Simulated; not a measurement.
# F4Cd2Sn2, r2SCAN: a self-consistent calculation at fixed positions

Program: an electronic-structure code (development build), plane waves with its own PAW datasets. The cell is a known structure type with other elements put in, then strained and with its atoms displaced. It was generated, and needn't be a real material.

## Input

Lengths are in Å, energies in eV and positions fractional. Keys for the starting density, mixing and convergence are left out.

```yaml
crystal:
  lattice:
    - [4.67907, 0.08928, 0.051118]
    - [-2.262217, 3.907515, -0.011218]
    - [0.103578, 0.033554, 9.455483]
  atoms:
    - { symbol: F, position: [0.336616, 0.634003, 0.425204] }
    - { symbol: F, position: [0.656673, 0.341702, 0.919623] }
    - { symbol: F, position: [0.314449, 0.636159, 0.079771] }
    - { symbol: F, position: [0.674793, 0.356866, 0.57894] }
    - { symbol: Cd, position: [0.939082, 0.981705, 0.253908] }
    - { symbol: Cd, position: [0.980376, 0.973571, 0.762859] }
    - { symbol: Sn, position: [0.363239, 0.701394, 0.740812] }
    - { symbol: Sn, position: [0.667117, 0.318965, 0.247252] }
kpoints:
  mp_grid: { grid: [5, 5, 2], shift: [0.5, 0.0, 0.5] }
magnetization:
  spin_polarized: false
scf:
  occupations: { method: fermi_dirac }
  lower_state_search: "off"
hamiltonian:
  pseudopotentials: { kind: paw }
  xc: r2scan
basis:
  ecutwfc: 500
```

## Result

- Free energy: -31847.1594 eV per cell, -3980.8949 eV per atom (its zero depends on the PAW datasets)
- Energy extrapolated to zero smearing: -31847.1239 eV per cell
- Valence electrons: 96
- k-points at the start of the run: 25
- Spin: not polarised

Electrons near each atom are the smooth valence density's integral over a sphere (radii in Å: F 0.96, Cd 1.40, Sn 1.40). The spheres may overlap, only waves up to 11 Å⁻¹ are summed, and the values aren't ionic charges.

| Atom | Electrons |
|---|---|
| F 1 | 6.60 |
| F 2 | 6.60 |
| F 3 | 6.60 |
| F 4 | 6.60 |
| Cd 5 | 18.82 |
| Cd 6 | 18.76 |
| Sn 7 | 11.99 |
| Sn 8 | 12.05 |

Long-wave Fourier components of the smooth valence density, as its integral over the cell times exp(-iG·r), in electrons:

| h k l | d, Å | Re | Im |
|---|---|---|---|
| 0 0 1 | 9.454 | 0.41 | 0.10 |
| 0 0 2 | 4.727 | -40.0 | 1.71 |
| 1 0 0 | 4.093 | 6.82 | 8.64 |
| 1 -1 0 | 3.957 | 10.2 | 3.99 |
| 0 1 0 | 3.950 | 8.26 | 4.09 |
| 1 0 1 | 3.787 | 10.4 | -0.93 |
| 1 0 -1 | 3.726 | -7.62 | 0.81 |
| 1 -1 1 | 3.670 | 0.20 | -0.43 |
| 0 1 1 | 3.653 | -7.54 | 0.54 |
| 0 1 -1 | 3.636 | 10.4 | -2.08 |
| 1 -1 -1 | 3.631 | 0.56 | -1.80 |
| 0 0 3 | 3.151 | -1.98 | 0.54 |
| 1 0 2 | 3.129 | -24.1 | -5.70 |
| 1 0 -2 | 3.061 | -21.3 | -10.7 |

This state isn't known to be the ground state.
